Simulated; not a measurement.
# F2Sr2Se2Cu2, r2SCAN: a self-consistent calculation at fixed positions

Program: an electronic-structure code (development build), plane waves with its own PAW datasets. The cell is disordered. It was generated, and needn't be a real material.

## Input

Lengths are in Å, energies in eV and positions fractional. Keys for the starting density, mixing and convergence are left out.

```yaml
crystal:
  lattice:
    - [4.966458, 1.853995, -1.123948]
    - [-0.37363, 5.784079, -0.033411]
    - [0.575418, -0.497637, 4.938229]
  atoms:
    - { symbol: F, position: [0.629129, 0.56314, 0.715472] }
    - { symbol: F, position: [0.641854, 0.361873, 0.940794] }
    - { symbol: Sr, position: [0.478526, 0.216895, 0.450722] }
    - { symbol: Sr, position: [0.852579, 0.913988, 0.972341] }
    - { symbol: Se, position: [0.318607, 0.989515, 0.870893] }
    - { symbol: Se, position: [0.375489, 0.637014, 0.13491] }
    - { symbol: Cu, position: [0.854973, 0.500833, 0.288465] }
    - { symbol: Cu, position: [0.036698, 0.399717, 0.784987] }
kpoints:
  mp_grid: { grid: [4, 3, 4], shift: [0.5, 0.5, 0.0] }
magnetization:
  spin_polarized: false
scf:
  occupations: { method: gaussian, width: 0.1233 }
  lower_state_search: "off"
hamiltonian:
  pseudopotentials: { kind: paw }
  xc: r2scan
basis:
  ecutwfc: 500
```

## Result

- Free energy: -32946.9321 eV per cell, -4118.3665 eV per atom (its zero depends on the PAW datasets)
- Energy extrapolated to zero smearing: -32946.9262 eV per cell
- Valence electrons: 104
- k-points at the start of the run: 24
- Spin: not polarised

Electrons near each atom are the smooth valence density's integral over a sphere (radii in Å: F 0.96, Sr 1.40, Se 1.40, Cu 1.40). The spheres may overlap, only waves up to 11 Å⁻¹ are summed, and the values aren't ionic charges.

| Atom | Electrons |
|---|---|
| F 1 | 6.80 |
| F 2 | 6.83 |
| Sr 3 | 8.08 |
| Sr 4 | 8.16 |
| Se 5 | 15.23 |
| Se 6 | 15.15 |
| Cu 7 | 18.36 |
| Cu 8 | 18.42 |

Long-wave Fourier components of the smooth valence density, as its integral over the cell times exp(-iG·r), in electrons:

| h k l | d, Å | Re | Im |
|---|---|---|---|
| 0 1 0 | 5.541 | -28.9 | -4.43 |
| 1 0 0 | 5.167 | 0.34 | 1.58 |
| 0 0 1 | 4.936 | 22.9 | 7.51 |
| 1 1 0 | 4.429 | -10.3 | -26.3 |
| 0 1 -1 | 3.839 | -7.04 | -3.42 |
| 1 0 -1 | 3.776 | -12.3 | -13.8 |
| 1 1 -1 | 3.583 | 3.93 | 6.95 |
| 0 1 1 | 3.550 | 18.2 | 18.9 |
| 1 0 1 | 3.393 | 7.72 | -3.33 |
| 1 -1 0 | 3.351 | -17.1 | -10.5 |
| 1 1 1 | 3.070 | 17.3 | -15.5 |
| 1 -1 -1 | 2.801 | 2.96 | 5.26 |
| 1 2 0 | 2.777 | 5.39 | 28.8 |
| 0 2 0 | 2.771 | 27.8 | 7.72 |

This state isn't known to be the ground state.
